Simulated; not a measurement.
# H8Cs2B2, r2SCAN: a self-consistent calculation at fixed positions

Program: an electronic-structure code (development build), plane waves with its own PAW datasets. The cell is a known structure type with other elements put in, at an estimated volume. It was generated, and needn't be a real material.

## Input

Lengths are in Å, energies in eV and positions fractional. Keys for the starting density, mixing and convergence are left out.

```yaml
crystal:
  lattice:
    - [-7.926977, 0.0, 0.0]
    - [0.0, -3.261425, 3.252145]
    - [0.0, 3.261425, 3.252145]
  atoms:
    - { symbol: H, position: [0.75, 0.19602, 0.7549] }
    - { symbol: H, position: [0.25, 0.7549, 0.19602] }
    - { symbol: Cs, position: [0.0, 0.0, 0.0] }
    - { symbol: Cs, position: [0.5, 0.0, 0.0] }
    - { symbol: B, position: [0.75, 0.016, 0.48496] }
    - { symbol: B, position: [0.25, 0.48496, 0.016] }
    - { symbol: H, position: [0.90376, 0.82263, 0.47225] }
    - { symbol: H, position: [0.09624, 0.47225, 0.82263] }
    - { symbol: H, position: [0.59624, 0.82263, 0.47225] }
    - { symbol: H, position: [0.40376, 0.47225, 0.82263] }
    - { symbol: H, position: [0.75, 0.2399, 0.25086] }
    - { symbol: H, position: [0.25, 0.25086, 0.2399] }
kpoints:
  mp_grid: { grid: [3, 4, 4], shift: [0.0, 0.0, 0.0] }
magnetization:
  spin_polarized: false
scf:
  occupations: { method: fermi_dirac }
  lower_state_search: "off"
hamiltonian:
  pseudopotentials: { kind: paw }
  xc: r2scan
basis:
  ecutwfc: 500
```

## Result

- Free energy: -11809.9587 eV per cell, -984.1632 eV per atom (its zero depends on the PAW datasets)
- Energy extrapolated to zero smearing: -11809.9587 eV per cell
- Valence electrons: 32
- k-points at the start of the run: 14
- Spin: not polarised

Electrons near each atom are the smooth valence density's integral over a sphere (radii in Å: H 0.66, Cs 1.40, B 1.15). The spheres may overlap, only waves up to 11 Å⁻¹ are summed, and the values aren't ionic charges.

| Atom | Electrons |
|---|---|
| H 1 | 0.67 |
| H 2 | 0.67 |
| Cs 3 | 6.82 |
| Cs 4 | 6.82 |
| B 5 | 2.66 |
| B 6 | 2.66 |
| H 7 | 0.65 |
| H 8 | 0.65 |
| H 9 | 0.65 |
| H 10 | 0.65 |
| H 11 | 0.66 |
| H 12 | 0.66 |

Long-wave Fourier components of the smooth valence density, as the integral over the cell of the density times exp(-iG·r), in electrons:

| h k l | d, Å | Re | Im |
|---|---|---|---|
| 0 0 1 | 4.606 | 10.3 | -0.84 |
| 0 1 0 | 4.606 | 10.3 | -0.84 |
| 1 0 1 | 3.982 | -0.64 | -5.56 |
| 1 0 -1 | 3.982 | 0.64 | -5.56 |
| 1 1 0 | 3.982 | 0.64 | 5.56 |
| 1 -1 0 | 3.982 | -0.64 | 5.56 |
| 2 0 0 | 3.963 | 3.33 | 0.00 |
| 0 1 -1 | 3.261 | 2.53 | 0.00 |
| 0 1 1 | 3.252 | 3.21 | -2.44 |
| 1 1 -1 | 3.016 | 1.21 | 0.00 |
| 1 -1 1 | 3.016 | -1.21 | 0.00 |
| 2 0 1 | 3.004 | 5.59 | 2.00 |
| 2 0 -1 | 3.004 | 5.59 | -2.00 |
| 2 1 0 | 3.004 | 5.59 | 2.00 |

This state isn't known to be the ground state.
